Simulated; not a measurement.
# YbCd, r2SCAN: a self-consistent calculation at fixed positions

Program: an electronic-structure code (development build), plane waves with its own PAW datasets. The cell is a known structure type with other elements put in, then strained and with its atoms displaced. It was generated, and needn't be a real material.

## Input

Lengths are in Å, energies in eV and positions fractional. Keys for the starting density, mixing and convergence are left out.

```yaml
crystal:
  lattice:
    - [3.346433, 0.026181, -0.019201]
    - [0.026181, 3.410941, -0.033341]
    - [-0.019201, -0.033341, 3.381137]
  atoms:
    - { symbol: Yb, position: [0.991162, 0.017971, 0.990224] }
    - { symbol: Cd, position: [0.502593, 0.522043, 0.501092] }
kpoints:
  mp_grid: { grid: [5, 5, 5], shift: [0.5, 0.0, 0.0] }
magnetization:
  spin_polarized: false
scf:
  occupations: { method: fermi_dirac }
  lower_state_search: "off"
hamiltonian:
  pseudopotentials: { kind: paw }
  xc: r2scan
basis:
  ecutwfc: 500
```

## Result

- Free energy: -22073.9765 eV per cell, -11036.9882 eV per atom (its zero depends on the PAW datasets)
- Energy extrapolated to zero smearing: -22073.9366 eV per cell
- Valence electrons: 44
- k-points at the start of the run: 63
- Spin: not polarised

Electrons near each atom are the smooth valence density's integral over a sphere (radii in Å: Yb 1.40, Cd 1.40). The spheres may overlap, only waves up to 11 Å⁻¹ are summed, and the values aren't ionic charges.

| Atom | Electrons |
|---|---|
| Yb 1 | 22.30 |
| Cd 2 | 19.15 |

Long-wave Fourier components of the smooth valence density, as the integral over the cell of the density times exp(-iG·r), in electrons:

| h k l | d, Å | Re | Im |
|---|---|---|---|
| 0 1 0 | 3.410 | 3.06 | 0.03 |
| 0 0 1 | 3.381 | 3.00 | 1.18 |
| 1 0 0 | 3.346 | 3.00 | 1.21 |
| 0 1 -1 | 2.425 | 25.2 | -3.95 |
| 1 1 0 | 2.407 | 25.2 | -2.54 |
| 1 0 -1 | 2.392 | 25.2 | -0.19 |
| 0 1 1 | 2.378 | 25.0 | -2.33 |
| 1 -1 0 | 2.370 | 24.7 | 3.69 |
| 1 0 1 | 2.365 | 24.9 | 1.37 |
| 1 1 -1 | 1.981 | 2.87 | -0.08 |
| 1 -1 1 | 1.946 | 2.58 | 1.64 |
| 1 1 1 | 1.941 | 2.94 | 1.46 |
| 1 -1 -1 | 1.936 | 2.83 | 0.11 |
| 0 2 0 | 1.705 | 16.6 | -4.19 |

This state isn't known to be the ground state.
